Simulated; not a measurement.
# Fe2F4, r2SCAN: a self-consistent calculation at fixed positions

Program: an electronic-structure code (development build), plane waves with its own PAW datasets. The cell is a known structure type with other elements put in, at an estimated volume. It was generated, and needn't be a real material.

## Input

Lengths are in Å, energies in eV and positions fractional. Keys for the starting density, mixing and convergence are left out.

```yaml
crystal:
  lattice:
    - [4.98757924, 0.0, 0.0]
    - [0.0, 4.98757924, 0.0]
    - [0.0, 0.0, 3.27859358]
  atoms:
    - { symbol: Fe, position: [0.0, 0.0, 0.0], spin: 4.0 }
    - { symbol: Fe, position: [0.5, 0.5, 0.5], spin: -4.0 }
    - { symbol: F, position: [0.304, 0.304, 0.0] }
    - { symbol: F, position: [0.696, 0.696, 0.0] }
    - { symbol: F, position: [0.804, 0.196, 0.5] }
    - { symbol: F, position: [0.196, 0.804, 0.5] }
kpoints:
  mp_grid: { grid: [4, 4, 6], shift: [0.0, 0.0, 0.0] }
magnetization:
  spin_polarized: true
scf:
  occupations: { method: fermi_dirac }
hamiltonian:
  pseudopotentials: { kind: paw }
  xc: r2scan
basis:
  ecutwfc: 500
```

## Result

- Free energy: -12213.0106 eV per cell, -2035.5018 eV per atom (its zero depends on the PAW datasets)
- Energy extrapolated to zero smearing: -12213.0075 eV per cell
- Valence electrons: 60
- k-points at the start of the run: 28
- Spin: collinear
- Total spin moment of the cell: about 0.0 μB

Electrons near each atom are the smooth valence density's integral over a sphere (radii in Å: Fe 1.40, F 0.96). The spheres may overlap, only waves up to 11 Å⁻¹ are summed, and the values aren't ionic charges. The spin moments are the program's own, from other spheres that don't overlap.

| Atom | Electrons | Spin moment, μB |
|---|---|---|
| Fe 1 | 15.01 | 3.52 |
| Fe 2 | 15.01 | -3.52 |
| F 3 | 6.73 | -0.02 |
| F 4 | 6.73 | -0.02 |
| F 5 | 6.73 | 0.02 |
| F 6 | 6.73 | 0.02 |

Long-wave Fourier components of the smooth valence density, as its integral over the cell times exp(-iG·r), in electrons:

| h k l | d, Å | Re | Im |
|---|---|---|---|
| 1 1 0 | 3.527 | 26.9 | 0.00 |
| 1 -1 0 | 3.527 | 26.9 | 0.00 |
| 0 1 1 | 2.740 | 14.5 | 0.00 |
| 0 1 -1 | 2.740 | 14.5 | 0.00 |
| 1 0 1 | 2.740 | 14.5 | 0.00 |
| 1 0 -1 | 2.740 | 14.5 | 0.00 |
| 0 2 0 | 2.494 | 5.08 | 0.00 |
| 2 0 0 | 2.494 | 5.08 | 0.00 |
| 1 1 1 | 2.401 | -16.8 | 0.00 |
| 1 1 -1 | 2.401 | -16.8 | 0.00 |
| 1 -1 1 | 2.401 | 16.8 | 0.00 |
| 1 -1 -1 | 2.401 | 16.8 | 0.00 |
| 1 2 0 | 2.231 | 10.8 | 0.00 |
| 1 -2 0 | 2.231 | -10.8 | 0.00 |

This state isn't known to be the ground state.
